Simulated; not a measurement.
# Yb2S6Y2, r2SCAN: a self-consistent calculation at fixed positions

Program: an electronic-structure code (development build), plane waves with its own PAW datasets. The cell is disordered. It was generated, and needn't be a real material.

## Input

Lengths are in Å, energies in eV and positions fractional. Keys for the starting density, mixing and convergence are left out.

```yaml
crystal:
  lattice:
    - [5.575836, -0.761528, -1.765771]
    - [0.102772, 6.727812, -1.558222]
    - [-0.346428, -0.284205, 6.899745]
  atoms:
    - { symbol: Yb, position: [0.813758, 0.230381, 0.520286] }
    - { symbol: Yb, position: [0.943966, 0.075496, 0.986041] }
    - { symbol: S, position: [0.024884, 0.478611, 0.313107] }
    - { symbol: S, position: [0.922569, 0.521978, 0.954969] }
    - { symbol: S, position: [0.479147, 0.123846, 0.063776] }
    - { symbol: S, position: [0.298787, 0.802147, 0.131345] }
    - { symbol: S, position: [0.696711, 0.683638, 0.228661] }
    - { symbol: S, position: [0.327475, 0.448843, 0.140065] }
    - { symbol: "Y", position: [0.326527, 0.975955, 0.584766] }
    - { symbol: "Y", position: [0.390131, 0.534257, 0.755729] }
kpoints:
  mp_grid: { grid: [4, 3, 3], shift: [0.5, 0.0, 0.0] }
magnetization:
  spin_polarized: false
scf:
  occupations: { method: fermi_dirac }
  lower_state_search: standard
hamiltonian:
  pseudopotentials: { kind: paw }
  xc: r2scan
basis:
  ecutwfc: 500
```

## Result

- Free energy: -40768.4197 eV per cell, -4076.8420 eV per atom (its zero depends on the PAW datasets)
- Energy extrapolated to zero smearing: -40768.2400 eV per cell
- Valence electrons: 106
- k-points at the start of the run: 18
- Spin: not polarised

Electrons near each atom are the smooth valence density's integral over a sphere (radii in Å: Yb 1.40, S 1.32, Y 1.40). The spheres may overlap, only waves up to 11 Å⁻¹ are summed, and the values aren't ionic charges.

| Atom | Electrons |
|---|---|
| Yb 1 | 21.97 |
| Yb 2 | 21.94 |
| S 3 | 5.34 |
| S 4 | 5.34 |
| S 5 | 5.29 |
| S 6 | 5.31 |
| S 7 | 5.20 |
| S 8 | 5.33 |
| Y 9 | 8.72 |
| Y 10 | 8.72 |

Long-wave Fourier components of the smooth valence density, as its integral over the cell times exp(-iG·r), in electrons:

| h k l | d, Å | Re | Im |
|---|---|---|---|
| 0 1 0 | 6.584 | 10.4 | -24.0 |
| 0 0 1 | 6.203 | 7.41 | 0.50 |
| 1 0 0 | 5.483 | 16.5 | 10.6 |
| 0 1 -1 | 5.391 | 1.49 | 6.65 |
| 1 0 -1 | 5.149 | 7.44 | -6.32 |
| 1 -1 0 | 4.560 | -10.6 | 22.2 |
| 1 1 -1 | 4.288 | -0.81 | -2.85 |
| 0 1 1 | 3.962 | 11.8 | 12.7 |
| 1 1 0 | 3.935 | 30.9 | -10.8 |
| 1 -1 -1 | 3.857 | 30.9 | 3.95 |
| 1 0 1 | 3.518 | 10.0 | -9.57 |
| 1 -1 1 | 3.515 | 24.2 | 6.52 |
| 0 2 -1 | 3.353 | 20.0 | -20.2 |
| 0 2 0 | 3.292 | 7.61 | -20.6 |

This state isn't known to be the ground state.
